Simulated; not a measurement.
# O4RhGdTl2, a composed functional: a self-consistent calculation at fixed positions

Program: an electronic-structure code (development build), plane waves with its own PAW datasets. The cell is a known structure type with other elements put in, then strained and with its atoms displaced. It was generated, and needn't be a real material.

## Input

Lengths are in Å, energies in eV and positions fractional. Keys for the starting density, mixing and convergence are left out.

```yaml
crystal:
  lattice:
    - [3.763131, -0.007376, -0.014778]
    - [-0.007376, 3.66354, 0.038456]
    - [-0.034793, 0.090539, 8.7273]
  atoms:
    - { symbol: O, position: [0.493753, 0.994054, 0.85177] }
    - { symbol: O, position: [0.001569, 0.507643, 0.842505] }
    - { symbol: O, position: [0.484392, 0.981651, 0.149364] }
    - { symbol: O, position: [0.983139, 0.49193, 0.160495] }
    - { symbol: Rh, position: [0.003798, 0.012148, 0.493147] }
    - { symbol: Gd, position: [0.995599, 0.977651, 0.005566] }
    - { symbol: Tl, position: [0.509482, 0.500091, 0.713729] }
    - { symbol: Tl, position: [0.498322, 0.472358, 0.282617] }
kpoints:
  mp_grid: { grid: [5, 5, 2], shift: [0.5, 0.5, 0.0] }
magnetization:
  spin_polarized: false
scf:
  occupations: { method: fermi_dirac }
  lower_state_search: standard
hamiltonian:
  pseudopotentials: { kind: paw }
  xc: { exchange: r2scan, correlation: pbe }
basis:
  ecutwfc: 500
```

## Result

- Free energy: -40937.5954 eV per cell, -5117.1994 eV per atom (its zero depends on the PAW datasets)
- Energy extrapolated to zero smearing: -40937.5095 eV per cell
- Valence electrons: 85
- k-points at the start of the run: 26
- Spin: not polarised

Electrons near each atom are the smooth valence density's integral over a sphere (radii in Å: O 0.95, Rh 1.40, Gd 1.40, Tl 1.40). The spheres may overlap, only waves up to 11 Å⁻¹ are summed, and the values aren't ionic charges.

| Atom | Electrons |
|---|---|
| O 1 | 5.72 |
| O 2 | 5.72 |
| O 3 | 5.77 |
| O 4 | 5.77 |
| Rh 5 | 15.80 |
| Gd 6 | 15.95 |
| Tl 7 | 11.33 |
| Tl 8 | 11.40 |

Long-wave Fourier components of the smooth valence density, as its integral over the cell times exp(-iG·r), in electrons:

| h k l | d, Å | Re | Im |
|---|---|---|---|
| 0 0 1 | 8.726 | 8.72 | -1.40 |
| 0 0 2 | 4.363 | 2.40 | -0.03 |
| 1 0 0 | 3.763 | 7.99 | 0.24 |
| 0 1 0 | 3.663 | 7.88 | 0.05 |
| 1 0 -1 | 3.465 | 3.02 | 1.26 |
| 1 0 1 | 3.446 | 2.41 | -0.51 |
| 0 1 1 | 3.403 | 2.19 | 2.32 |
| 0 1 -1 | 3.353 | 4.94 | 4.13 |
| 0 0 3 | 2.909 | -9.40 | -1.80 |
| 1 0 -2 | 2.861 | 30.6 | -0.75 |
| 1 0 2 | 2.838 | 31.2 | 0.26 |
| 0 1 2 | 2.835 | 33.2 | 1.90 |
| 0 1 -2 | 2.777 | 31.4 | 0.93 |
| 1 -1 0 | 2.630 | 13.9 | -2.17 |

This state isn't known to be the ground state.
